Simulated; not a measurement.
# Rb4Ga2S6, a composed functional: a self-consistent calculation at fixed positions

Program: an electronic-structure code (development build), plane waves with its own PAW datasets. The cell is a known structure type with other elements put in, at an estimated volume. It was generated, and needn't be a real material.

## Input

Lengths are in Å, energies in eV and positions fractional. Keys for the starting density, mixing and convergence are left out.

```yaml
crystal:
  lattice:
    - [0.0, 6.924011, 0.0]
    - [6.740321, -3.462006, 0.0]
    - [1.18193, 3.462006, -7.905679]
  atoms:
    - { symbol: Rb, position: [0.87773, 0.56934, 0.81388] }
    - { symbol: Rb, position: [0.12227, 0.43066, 0.18612] }
    - { symbol: Rb, position: [0.28174, 0.20058, 0.6371] }
    - { symbol: Rb, position: [0.71826, 0.79942, 0.3629] }
    - { symbol: Ga, position: [0.43522, 0.05449, 0.18405] }
    - { symbol: Ga, position: [0.56478, 0.94551, 0.81595] }
    - { symbol: S, position: [0.7426, 0.0, 0.0] }
    - { symbol: S, position: [0.2574, 0.0, 0.0] }
    - { symbol: S, position: [0.5697, 0.364, 0.2246] }
    - { symbol: S, position: [0.4303, 0.636, 0.7754] }
    - { symbol: S, position: [0.2107, 0.8245, 0.4031] }
    - { symbol: S, position: [0.7893, 0.1755, 0.5969] }
kpoints:
  mp_grid: { grid: [3, 3, 3], shift: [0.0, 0.0, 0.0] }
magnetization:
  spin_polarized: false
scf:
  occupations: { method: fermi_dirac, width: 0.0576 }
  lower_state_search: "off"
hamiltonian:
  pseudopotentials: { kind: paw }
  xc: { exchange: r2scan, correlation: pbesol }
basis:
  ecutwfc: 500
```

## Result

- Free energy: -26193.4796 eV per cell, -2182.7900 eV per atom (its zero depends on the PAW datasets)
- Energy extrapolated to zero smearing: -26193.3860 eV per cell
- Valence electrons: 98
- k-points at the start of the run: 10
- Spin: not polarised

Electrons near each atom are the smooth valence density's integral over a sphere (radii in Å: Rb 1.40, Ga 1.40, S 1.32). The spheres may overlap, only waves up to 11 Å⁻¹ are summed, and the values aren't ionic charges.

| Atom | Electrons |
|---|---|
| Rb 1 | 7.47 |
| Rb 2 | 7.47 |
| Rb 3 | 7.46 |
| Rb 4 | 7.46 |
| Ga 5 | 12.57 |
| Ga 6 | 12.57 |
| S 7 | 5.35 |
| S 8 | 5.35 |
| S 9 | 5.36 |
| S 10 | 5.36 |
| S 11 | 5.34 |
| S 12 | 5.34 |

Long-wave Fourier components of the smooth valence density, as its integral over the cell times exp(-iG·r), in electrons:

| h k l | d, Å | Re | Im |
|---|---|---|---|
| 0 0 1 | 7.906 | 9.25 | 0.00 |
| 0 1 0 | 6.666 | 21.5 | 0.00 |
| 1 0 1 | 5.864 | -14.8 | 0.00 |
| 1 -1 0 | 5.864 | -14.8 | 0.00 |
| 1 -1 1 | 5.600 | -20.7 | 0.00 |
| 1 0 0 | 5.600 | -20.7 | 0.00 |
| 0 1 1 | 5.514 | 1.33 | 0.00 |
| 0 1 -1 | 4.761 | 10.3 | 0.00 |
| 1 0 2 | 4.142 | 0.37 | 0.00 |
| 1 -1 -1 | 4.142 | 0.37 | 0.00 |
| 0 0 2 | 3.953 | -20.0 | 0.00 |
| 1 0 -1 | 3.872 | 1.30 | 0.00 |
| 1 -1 2 | 3.872 | 1.30 | 0.00 |
| 1 1 1 | 3.745 | -5.22 | 0.00 |

This state isn't known to be the ground state.
